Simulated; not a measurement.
# F6Rb2Th, a composed functional: a self-consistent calculation at fixed positions

Program: an electronic-structure code (development build), plane waves with its own PAW datasets. The cell is disordered. It was generated, and needn't be a real material.

## Input

Lengths are in Å, energies in eV and positions fractional. Keys for the starting density, mixing and convergence are left out.

```yaml
crystal:
  lattice:
    - [5.315946, -0.218936, 0.574446]
    - [-0.327084, 7.313954, -0.995796]
    - [-0.917086, -0.460026, 4.425771]
  atoms:
    - { symbol: F, position: [0.700154, 0.461557, 0.684982] }
    - { symbol: F, position: [0.309178, 0.133349, 0.888691] }
    - { symbol: F, position: [0.342863, 0.659706, 0.464541] }
    - { symbol: Rb, position: [0.980482, 0.820125, 0.847711] }
    - { symbol: Rb, position: [0.551011, 0.049496, 0.385827] }
    - { symbol: F, position: [0.4809, 0.848876, 0.802753] }
    - { symbol: F, position: [0.499437, 0.621498, 0.783814] }
    - { symbol: F, position: [0.007978, 0.163428, 0.727448] }
    - { symbol: Th, position: [0.943511, 0.424165, 0.197618] }
kpoints:
  mp_grid: { grid: [4, 3, 4], shift: [0.5, 0.0, 0.5] }
magnetization:
  spin_polarized: false
scf:
  occupations: { method: gaussian, width: 0.0109 }
  lower_state_search: "off"
hamiltonian:
  pseudopotentials: { kind: paw }
  xc: { exchange: r2scan, correlation: pbesol }
basis:
  ecutwfc: 500
```

## Result

- Free energy: -24691.2191 eV per cell, -2743.4688 eV per atom (its zero depends on the PAW datasets)
- Energy extrapolated to zero smearing: -24691.2187 eV per cell
- Valence electrons: 72
- k-points at the start of the run: 24
- Spin: not polarised

Electrons near each atom are the smooth valence density's integral over a sphere (radii in Å: F 0.96, Rb 1.40, Th 1.40). The spheres may overlap, only waves up to 11 Å⁻¹ are summed, and the values aren't ionic charges.

| Atom | Electrons |
|---|---|
| F 1 | 6.73 |
| F 2 | 6.73 |
| F 3 | 6.72 |
| Rb 4 | 7.52 |
| Rb 5 | 7.52 |
| F 6 | 6.74 |
| F 7 | 6.73 |
| F 8 | 6.73 |
| Th 9 | 8.31 |

Long-wave Fourier components of the smooth valence density, as its integral over the cell times exp(-iG·r), in electrons:

| h k l | d, Å | Re | Im |
|---|---|---|---|
| 0 1 0 | 7.149 | -0.72 | 3.72 |
| 1 0 0 | 5.288 | -7.23 | -1.02 |
| 1 -1 0 | 4.526 | -5.16 | 3.87 |
| 0 0 1 | 4.399 | -0.21 | 21.9 |
| 0 1 -1 | 4.211 | 10.4 | -5.22 |
| 1 1 0 | 4.022 | 1.17 | -18.4 |
| 1 0 -1 | 3.595 | 5.75 | 2.75 |
| 0 2 0 | 3.574 | 1.50 | -9.27 |
| 0 1 1 | 3.408 | -0.04 | 1.47 |
| 1 1 -1 | 3.360 | -23.3 | -10.8 |
| 1 -1 1 | 3.232 | 7.78 | 7.92 |
| 1 0 1 | 3.202 | 5.38 | -6.87 |
| 0 2 -1 | 3.159 | -7.89 | 12.3 |
| 1 -2 0 | 3.146 | 7.41 | 0.87 |

This state isn't known to be the ground state.
